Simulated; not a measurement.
# PYb, a composed functional: a self-consistent calculation at fixed positions

Program: an electronic-structure code (development build), plane waves with its own PAW datasets. The cell is a known structure type with other elements put in, then strained and with its atoms displaced. It was generated, and needn't be a real material.

## Input

Lengths are in Å, energies in eV and positions fractional. Keys for the starting density, mixing and convergence are left out.

```yaml
crystal:
  lattice:
    - [0.088279, 2.872813, 2.895875]
    - [2.970547, -0.019881, 3.004035]
    - [2.933811, 2.944237, 0.016855]
  atoms:
    - { symbol: P, position: [0.021245, 0.014809, 0.011029] }
    - { symbol: Yb, position: [0.476479, 0.556338, 0.459459] }
kpoints:
  mp_grid: { grid: [6, 5, 5], shift: [0.5, 0.5, 0.0] }
magnetization:
  spin_polarized: false
scf:
  occupations: { method: methfessel_paxton, width: 0.178 }
  lower_state_search: "off"
hamiltonian:
  pseudopotentials: { kind: paw }
  xc: { exchange: { b88: 0.12, rpw86: 0.88 }, correlation: lda }
basis:
  ecutwfc: 420
```

## Result

- Free energy: -14727.1451 eV per cell, -7363.5726 eV per atom (its zero depends on the PAW datasets)
- Energy extrapolated to zero smearing: -14727.1655 eV per cell
- Valence electrons: 29
- k-points at the start of the run: 75
- Spin: not polarised

Electrons near each atom are the smooth valence density's integral over a sphere (radii in Å: P 1.39, Yb 1.40). The spheres may overlap, only waves up to 11 Å⁻¹ are summed, and the values aren't ionic charges.

| Atom | Electrons |
|---|---|
| P 1 | 4.57 |
| Yb 2 | 22.01 |

Long-wave Fourier components of the smooth valence density, as its integral over the cell times exp(-iG·r), in electrons:

| h k l | d, Å | Re | Im |
|---|---|---|---|
| 0 1 0 | 3.437 | -14.1 | 5.91 |
| 1 1 1 | 3.407 | -15.2 | -1.58 |
| 0 0 1 | 3.380 | -14.6 | -4.60 |
| 1 0 0 | 3.272 | -14.8 | -2.86 |
| 1 1 0 | 2.938 | 17.6 | -3.73 |
| 1 0 1 | 2.917 | 16.6 | 5.93 |
| 0 1 1 | 2.906 | 17.8 | -1.88 |
| 1 2 1 | 2.112 | 12.4 | -3.95 |
| 0 1 -1 | 2.104 | 10.7 | -7.16 |
| 1 1 2 | 2.078 | 12.2 | 3.53 |
| 1 -1 0 | 2.040 | 11.0 | 5.81 |
| 2 1 1 | 2.038 | 12.2 | 2.20 |
| 1 0 -1 | 2.023 | 12.3 | -1.30 |
| 1 2 0 | 1.803 | -8.91 | 5.62 |

This state isn't known to be the ground state.
